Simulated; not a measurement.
# Lu2Tl6, PBE: a self-consistent calculation at fixed positions

Program: an electronic-structure code (development build), plane waves with its own PAW datasets. The cell is strained, with displaced atoms. It was generated, and needn't be a real material.

## Input

Lengths are in Å, energies in eV and positions fractional. Keys for the starting density, mixing and convergence are left out.

```yaml
crystal:
  lattice:
    - [4.34821, -0.093741, -4.607573]
    - [-0.068327, 4.604521, 0.025414]
    - [4.787944, -0.042913, 5.047306]
  atoms:
    - { symbol: Lu, position: [0.001638, 0.997009, 0.002249] }
    - { symbol: Lu, position: [0.490762, 0.994289, 0.498198] }
    - { symbol: Tl, position: [0.266613, 0.49214, 0.759258] }
    - { symbol: Tl, position: [0.750303, 0.489383, 0.247306] }
    - { symbol: Tl, position: [0.989309, 0.017439, 0.494349] }
    - { symbol: Tl, position: [0.513784, 0.002989, 0.009072] }
    - { symbol: Tl, position: [0.245619, 0.517587, 0.238009] }
    - { symbol: Tl, position: [0.751238, 0.484592, 0.75731] }
kpoints:
  mp_grid: { grid: [3, 4, 3], shift: [0.5, 0.5, 0.5] }
magnetization:
  spin_polarized: false
scf:
  occupations: { method: fermi_dirac }
  lower_state_search: "off"
hamiltonian:
  pseudopotentials: { kind: paw }
  xc: pbe
basis:
  ecutwfc: 420
```

## Result

- Free energy: -98130.3439 eV per cell, -12266.2930 eV per atom (its zero depends on the PAW datasets)
- Energy extrapolated to zero smearing: -98130.2850 eV per cell
- Valence electrons: 128
- k-points at the start of the run: 18
- Spin: not polarised

Electrons near each atom are the smooth valence density's integral over a sphere (radii in Å: Lu 1.40, Tl 1.40). The spheres may overlap, only waves up to 11 Å⁻¹ are summed, and the values aren't ionic charges.

| Atom | Electrons |
|---|---|
| Lu 1 | 22.81 |
| Lu 2 | 22.78 |
| Tl 3 | 11.36 |
| Tl 4 | 11.37 |
| Tl 5 | 11.35 |
| Tl 6 | 11.38 |
| Tl 7 | 11.40 |
| Tl 8 | 11.38 |

Long-wave Fourier components of the smooth valence density, as its integral over the cell times exp(-iG·r), in electrons:

| h k l | d, Å | Re | Im |
|---|---|---|---|
| 0 0 1 | 6.946 | 2.21 | -1.63 |
| 1 0 0 | 6.324 | -0.68 | 0.21 |
| 1 0 -1 | 4.811 | 22.2 | 1.59 |
| 0 1 0 | 4.603 | 22.1 | -1.09 |
| 1 0 1 | 4.552 | 22.1 | -0.56 |
| 0 1 -1 | 3.862 | -3.24 | 1.77 |
| 0 1 1 | 3.812 | -0.01 | -0.87 |
| 1 -1 0 | 3.775 | -1.46 | 0.98 |
| 1 1 0 | 3.670 | 2.56 | -1.08 |
| 0 0 2 | 3.473 | 21.1 | -0.26 |
| 1 -1 -1 | 3.348 | 20.8 | -2.49 |
| 1 1 -1 | 3.305 | 20.8 | 3.43 |
| 1 -1 1 | 3.287 | 20.9 | 1.63 |
| 1 1 1 | 3.188 | 20.6 | 3.48 |

This state isn't known to be the ground state.
